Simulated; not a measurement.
# LaHg, a composed functional: a self-consistent calculation at fixed positions

Program: an electronic-structure code (development build), plane waves with its own PAW datasets. The cell is a known structure type with other elements put in, at an estimated volume. It was generated, and needn't be a real material.

## Input

Lengths are in Å, energies in eV and positions fractional. Keys for the starting density, mixing and convergence are left out.

```yaml
crystal:
  lattice:
    - [3.815082, 0.0, 0.0]
    - [0.0, 3.815082, 0.0]
    - [0.0, 0.0, 3.815082]
  atoms:
    - { symbol: La, position: [0.5, 0.5, 0.5] }
    - { symbol: Hg, position: [0.0, 0.0, 0.0] }
kpoints:
  mp_grid: { grid: [5, 5, 5], shift: [0.0, 0.0, 0.0] }
magnetization:
  spin_polarized: false
scf:
  occupations: { method: cold, width: 0.2261 }
  lower_state_search: "off"
hamiltonian:
  pseudopotentials: { kind: paw }
  xc: { exchange: { rpw86: 0.69, slater: 0.31 }, correlation: pbe }
basis:
  ecutwfc: 420
```

## Result

- Free energy: -19966.2342 eV per cell, -9983.1171 eV per atom (its zero depends on the PAW datasets)
- Energy extrapolated to zero smearing: -19966.2365 eV per cell
- Valence electrons: 31
- k-points at the start of the run: 10
- Spin: not polarised

Electrons near each atom are the smooth valence density's integral over a sphere (radii in Å: La 1.40, Hg 1.40). The spheres may overlap, only waves up to 11 Å⁻¹ are summed, and the values aren't ionic charges.

| Atom | Electrons |
|---|---|
| La 1 | 8.22 |
| Hg 2 | 18.69 |

Long-wave Fourier components of the smooth valence density, as its integral over the cell times exp(-iG·r), in electrons:

| h k l | d, Å | Re | Im |
|---|---|---|---|
| 0 0 1 | 3.815 | 9.20 | 0.00 |
| 0 1 0 | 3.815 | 9.20 | 0.00 |
| 1 0 0 | 3.815 | 9.20 | 0.00 |
| 0 1 1 | 2.698 | 14.5 | 0.00 |
| 0 1 -1 | 2.698 | 14.5 | 0.00 |
| 1 0 1 | 2.698 | 14.5 | 0.00 |
| 1 0 -1 | 2.698 | 14.5 | 0.00 |
| 1 1 0 | 2.698 | 14.5 | 0.00 |
| 1 -1 0 | 2.698 | 14.5 | 0.00 |
| 1 1 1 | 2.203 | 6.80 | 0.00 |
| 1 1 -1 | 2.203 | 6.80 | 0.00 |
| 1 -1 1 | 2.203 | 6.80 | 0.00 |
| 1 -1 -1 | 2.203 | 6.80 | 0.00 |
| 0 0 2 | 1.907 | 8.25 | 0.00 |

This state isn't known to be the ground state.
